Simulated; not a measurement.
# YF6LiCs2, r2SCAN: a self-consistent calculation at fixed positions

Program: an electronic-structure code (development build), plane waves with its own PAW datasets. The cell is a known structure type with other elements put in, at an estimated volume. It was generated, and needn't be a real material.

## Input

Lengths are in Å, energies in eV and positions fractional. Keys for the starting density, mixing and convergence are left out.

```yaml
crystal:
  lattice:
    - [0.0, 4.640047, 4.640047]
    - [4.640047, 0.0, 4.640047]
    - [4.640047, 4.640047, 0.0]
  atoms:
    - { symbol: "Y", position: [0.0, 0.0, 0.0] }
    - { symbol: F, position: [0.74954, 0.25046, 0.25046] }
    - { symbol: F, position: [0.25046, 0.74954, 0.25046] }
    - { symbol: F, position: [0.25046, 0.74954, 0.74954] }
    - { symbol: F, position: [0.74954, 0.25046, 0.74954] }
    - { symbol: F, position: [0.25046, 0.25046, 0.74954] }
    - { symbol: F, position: [0.74954, 0.74954, 0.25046] }
    - { symbol: Li, position: [0.5, 0.5, 0.5] }
    - { symbol: Cs, position: [0.25, 0.25, 0.25] }
    - { symbol: Cs, position: [0.75, 0.75, 0.75] }
kpoints:
  mp_grid: { grid: [4, 4, 4], shift: [0.0, 0.0, 0.0] }
magnetization:
  spin_polarized: false
scf:
  occupations: { method: fermi_dirac }
  lower_state_search: "off"
hamiltonian:
  pseudopotentials: { kind: paw }
  xc: r2scan
basis:
  ecutwfc: 500
```

## Result

- Free energy: -20312.8977 eV per cell, -2031.2898 eV per atom (its zero depends on the PAW datasets)
- Energy extrapolated to zero smearing: -20312.8977 eV per cell
- Valence electrons: 74
- k-points at the start of the run: 8
- Spin: not polarised

Electrons near each atom are the smooth valence density's integral over a sphere (radii in Å: Y 1.40, F 0.96, Li 1.40, Cs 1.40). The spheres may overlap, only waves up to 11 Å⁻¹ are summed, and the values aren't ionic charges.

| Atom | Electrons |
|---|---|
| Y 1 | 8.66 |
| F 2 | 6.70 |
| F 3 | 6.70 |
| F 4 | 6.70 |
| F 5 | 6.70 |
| F 6 | 6.70 |
| F 7 | 6.70 |
| Li 8 | 2.42 |
| Cs 9 | 6.68 |
| Cs 10 | 6.68 |

Long-wave Fourier components of the smooth valence density, as its integral over the cell times exp(-iG·r), in electrons:

| h k l | d, Å | Re | Im |
|---|---|---|---|
| 0 0 1 | 5.358 | 5.57 | 0.00 |
| 0 1 0 | 5.358 | 5.57 | 0.00 |
| 1 0 0 | 5.358 | 5.57 | 0.00 |
| 1 1 1 | 5.358 | 5.57 | 0.00 |
| 0 1 1 | 4.640 | 11.7 | 0.00 |
| 1 0 1 | 4.640 | 11.7 | 0.00 |
| 1 1 0 | 4.640 | 11.7 | 0.00 |
| 0 1 -1 | 3.281 | 2.97 | 0.00 |
| 1 0 -1 | 3.281 | 2.97 | 0.00 |
| 1 1 2 | 3.281 | 2.97 | 0.00 |
| 1 2 1 | 3.281 | 2.97 | 0.00 |
| 1 -1 0 | 3.281 | 2.97 | 0.00 |
| 2 1 1 | 3.281 | 2.97 | 0.00 |
| 0 1 2 | 2.798 | 3.12 | 0.00 |

This state isn't known to be the ground state.
